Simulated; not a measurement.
# Cr2S2, r2SCAN +U: a self-consistent calculation at fixed positions

Program: an electronic-structure code (development build), plane waves with its own PAW datasets. The cell is a known structure type with other elements put in, at an estimated volume. It was generated, and needn't be a real material.

## Input

Lengths are in Å, energies in eV and positions fractional. Keys for the starting density, mixing and convergence are left out.

```yaml
crystal:
  lattice:
    - [2.56166626, 2.56166626, 0.0]
    - [-2.56166626, 2.56166626, 0.0]
    - [0.0, 0.0, 5.12333252]
  atoms:
    - { symbol: Cr, position: [0.0, 0.0, 0.0], spin: 4.0 }
    - { symbol: Cr, position: [0.5, 0.5, 0.5], spin: -4.0 }
    - { symbol: S, position: [0.0, 0.0, 0.5] }
    - { symbol: S, position: [0.5, 0.5, 0.0] }
kpoints:
  mp_grid: { grid: [5, 5, 4], shift: [0.5, 0.5, 0.0] }
magnetization:
  spin_polarized: true
scf:
  occupations: { method: gaussian, width: 0.0692 }
hamiltonian:
  pseudopotentials: { kind: paw }
  xc: r2scan
  hubbard:
    projectors: all-electron-ortho-atomic
    sites: [{ species: Cr, l: d, u_eff: 2.26 }]
basis:
  ecutwfc: 500
```

## Result

- Free energy: -8578.6843 eV per cell, -2144.6711 eV per atom (its zero depends on the PAW datasets)
- Energy extrapolated to zero smearing: -8578.6806 eV per cell
- Valence electrons: 40
- k-points at the start of the run: 51 (the crystal's symmetry wasn't imposed)
- Spin: collinear
- Total spin moment of the cell: about 0.0 μB

Electrons near each atom are the smooth valence density's integral over a sphere (radii in Å: Cr 1.40, S 1.32). The spheres may overlap, only waves up to 11 Å⁻¹ are summed, and the values aren't ionic charges. The spin moments are the program's own, from other spheres that don't overlap.

| Atom | Electrons | Spin moment, μB |
|---|---|---|
| Cr 1 | 13.05 | 3.65 |
| Cr 2 | 13.05 | -3.65 |
| S 3 | 5.50 | 0.04 |
| S 4 | 5.50 | -0.04 |

Long-wave Fourier components of the smooth valence density, as the integral over the cell of the density times exp(-iG·r), in electrons:

| h k l | d, Å | Re | Im |
|---|---|---|---|
| 0 1 1 | 2.958 | 13.4 | 0.00 |
| 0 1 -1 | 2.958 | 13.4 | 0.00 |
| 1 0 1 | 2.958 | 13.4 | 0.00 |
| 1 0 -1 | 2.958 | 13.4 | 0.00 |
| 0 0 2 | 2.562 | 20.7 | 0.00 |
| 1 1 0 | 2.562 | 20.7 | 0.00 |
| 1 -1 0 | 2.562 | 20.6 | 0.00 |
| 0 2 0 | 1.811 | 12.8 | 0.00 |
| 1 1 2 | 1.811 | 12.9 | 0.00 |
| 1 1 -2 | 1.811 | 12.9 | 0.00 |
| 1 -1 2 | 1.811 | 12.8 | 0.00 |
| 1 -1 -2 | 1.811 | 12.8 | 0.00 |
| 2 0 0 | 1.811 | 12.8 | 0.00 |
| 0 1 3 | 1.545 | 9.66 | 0.00 |

This state isn't known to be the ground state.
